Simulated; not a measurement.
# O2N4H8C2, revPBE: a self-consistent calculation at fixed positions

Program: an electronic-structure code (development build), plane waves with its own PAW datasets. The cell is a slab in vacuum. It was generated, and needn't be a real material.

## Input

Lengths are in Å, energies in eV and positions fractional. Keys for the starting density, mixing and convergence are left out.

```yaml
crystal:
  lattice:
    - [7.798336, 0.0, 0.0]
    - [-0.070379, -4.745208, 0.0]
    - [0.0, 0.0, 19.82219322]
  atoms:
    - { symbol: O, position: [0.072697, 0.583876, 0.43213741] }
    - { symbol: O, position: [0.57528, 0.400735, 0.43223042] }
    - { symbol: "N", position: [0.220893, 0.172037, 0.43129422] }
    - { symbol: "N", position: [0.083216, 0.765384, 0.57118771] }
    - { symbol: "N", position: [0.925553, 0.171769, 0.43356016] }
    - { symbol: "N", position: [0.575239, 0.798055, 0.4875869] }
    - { symbol: H, position: [0.32991, 0.273603, 0.43450481] }
    - { symbol: H, position: [0.077329, 0.680054, 0.52634619] }
    - { symbol: H, position: [0.820686, 0.279205, 0.43266623] }
    - { symbol: H, position: [0.573904, 0.684967, 0.5289511] }
    - { symbol: H, position: [0.218915, 0.961141, 0.42881229] }
    - { symbol: H, position: [0.076733, 0.982781, 0.56847443] }
    - { symbol: H, position: [0.930323, 0.95784, 0.43338875] }
    - { symbol: H, position: [0.574377, 0.004019, 0.48819873] }
    - { symbol: C, position: [0.076993, 0.330233, 0.4316132] }
    - { symbol: C, position: [0.572699, 0.664205, 0.43292065] }
kpoints:
  mp_grid: { grid: [3, 4, 1], shift: [0.5, 0.0, 0.0] }
magnetization:
  spin_polarized: false
scf:
  occupations: { method: fermi_dirac }
  lower_state_search: "off"
hamiltonian:
  pseudopotentials: { kind: paw }
  xc: revpbe
efield:
  axis: 3
  dipole_correction: true
  amplitude: -0.281
basis:
  ecutwfc: 420
```

## Result

- Free energy: -3306.6574 eV per cell, -206.6661 eV per atom (its zero depends on the PAW datasets)
- Energy extrapolated to zero smearing: -3306.5231 eV per cell
- Valence electrons: 48
- k-points at the start of the run: 7
- Spin: not polarised

Electrons near each atom are the smooth valence density's integral over a sphere (radii in Å: O 0.95, N 1.02, H 0.66, C 1.06). The spheres may overlap, only waves up to 11 Å⁻¹ are summed, and the values aren't ionic charges.

| Atom | Electrons |
|---|---|
| O 1 | 6.05 |
| O 2 | 5.88 |
| N 3 | 5.67 |
| N 4 | 5.03 |
| N 5 | 5.62 |
| N 6 | 5.82 |
| H 7 | 1.04 |
| H 8 | 1.05 |
| H 9 | 1.05 |
| H 10 | 1.01 |
| H 11 | 0.97 |
| H 12 | 0.94 |
| H 13 | 0.95 |
| H 14 | 1.02 |
| C 15 | 5.70 |
| C 16 | 5.18 |

Long-wave Fourier components of the smooth valence density, as its integral over the cell times exp(-iG·r), in electrons:

| h k l | d, Å | Re | Im |
|---|---|---|---|
| 0 0 1 | 19.822 | -43.8 | -11.4 |
| 0 0 2 | 9.911 | 32.4 | 20.2 |
| 1 0 0 | 7.798 | 6.25 | -3.42 |
| 1 0 1 | 7.256 | -5.00 | 2.90 |
| 1 0 -1 | 7.256 | -5.32 | 2.70 |
| 0 0 3 | 6.607 | -16.8 | -24.6 |
| 1 0 2 | 6.128 | 1.91 | -1.31 |
| 1 0 -2 | 6.128 | 2.51 | -0.99 |
| 1 0 3 | 5.041 | 2.15 | -0.85 |
| 1 0 -3 | 5.041 | 1.33 | -1.25 |
| 0 0 4 | 4.955 | 1.05 | 24.1 |
| 0 1 0 | 4.745 | -4.10 | 0.78 |
| 0 1 1 | 4.615 | -2.08 | 1.82 |
| 0 1 -1 | 4.615 | 9.23 | -3.99 |

This state isn't known to be the ground state.
